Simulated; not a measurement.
# C3SiF5H5, r2SCAN: a self-consistent calculation at fixed positions

Program: an electronic-structure code (development build), plane waves with its own PAW datasets. The system is an isolated atom, molecule or cluster in a periodic box.

## Input

Lengths are in Å, energies in eV and positions fractional. Keys for the starting density, mixing and convergence are left out.

```yaml
crystal:
  lattice:
    - [16.136562, 0.0, 0.0]
    - [0.0, 14.346817, 0.0]
    - [0.0, 0.0, 15.016018]
  atoms:
    - { symbol: C, position: [0.383780821, 0.466884681, 0.579773696] }
    - { symbol: C, position: [0.442837118, 0.535067724, 0.529159488] }
    - { symbol: Si, position: [0.513500496, 0.46196294, 0.44909997] }
    - { symbol: C, position: [0.605769831, 0.534918271, 0.418814443] }
    - { symbol: F, position: [0.425950814, 0.41344915, 0.634401523] }
    - { symbol: H, position: [0.340210845, 0.509701721, 0.608532075] }
    - { symbol: H, position: [0.355484544, 0.426281146, 0.531167021] }
    - { symbol: F, position: [0.399472084, 0.595824587, 0.480159465] }
    - { symbol: F, position: [0.489783682, 0.573452533, 0.585659006] }
    - { symbol: H, position: [0.54338709, 0.382651657, 0.494729068] }
    - { symbol: H, position: [0.470406898, 0.438768587, 0.376175487] }
    - { symbol: H, position: [0.636512698, 0.500274169, 0.365598477] }
    - { symbol: F, position: [0.580858767, 0.617348343, 0.39721307] }
    - { symbol: F, position: [0.659789155, 0.539865256, 0.48821738] }
kpoints:
  mp_grid: { grid: [1, 1, 1], shift: [0.0, 0.0, 0.0] }
magnetization:
  spin_polarized: false
scf:
  occupations: { method: fermi_dirac }
  lower_state_search: "off"
hamiltonian:
  pseudopotentials: { kind: paw }
  xc: r2scan
basis:
  ecutwfc: 500
```

## Result

- Free energy: -5518.2158 eV per cell, -394.1583 eV per atom (its zero depends on the PAW datasets)
- Energy extrapolated to zero smearing: -5518.2158 eV per cell
- Valence electrons: 56
- k-points at the start of the run: 1
- Spin: not polarised

Electrons near each atom are the smooth valence density's integral over a sphere (radii in Å: C 1.06, Si 1.40, F 0.96, H 0.66). The spheres may overlap, only waves up to 11 Å⁻¹ are summed, and the values aren't ionic charges.

| Atom | Electrons |
|---|---|
| C 1 | 5.24 |
| C 2 | 5.60 |
| Si 3 | 4.47 |
| C 4 | 5.46 |
| F 5 | 6.92 |
| H 6 | 0.97 |
| H 7 | 0.97 |
| F 8 | 6.89 |
| F 9 | 6.99 |
| H 10 | 0.77 |
| H 11 | 0.82 |
| H 12 | 0.94 |
| F 13 | 6.95 |
| F 14 | 6.87 |

Long-wave Fourier components of the smooth valence density, as its integral over the cell times exp(-iG·r), in electrons:

| h k l | d, Å | Re | Im |
|---|---|---|---|
| 1 0 0 | 16.137 | -45.7 | -0.38 |
| 0 0 1 | 15.016 | -48.2 | 2.13 |
| 0 1 0 | 14.347 | -49.1 | 8.50 |
| 1 0 1 | 10.993 | 47.1 | -2.43 |
| 1 0 -1 | 10.993 | 30.8 | 2.18 |
| 1 1 0 | 10.722 | 36.1 | -6.62 |
| 1 -1 0 | 10.722 | 43.4 | 6.96 |
| 0 1 1 | 10.373 | 47.0 | -10.7 |
| 0 1 -1 | 10.373 | 37.7 | -6.02 |
| 1 1 1 | 8.726 | -42.3 | 9.51 |
| 1 1 -1 | 8.726 | -20.7 | 4.47 |
| 1 -1 1 | 8.726 | -40.0 | -4.01 |
| 1 -1 -1 | 8.726 | -33.1 | -8.64 |
| 2 0 0 | 8.068 | 21.7 | 3.47 |

This state isn't known to be the ground state.
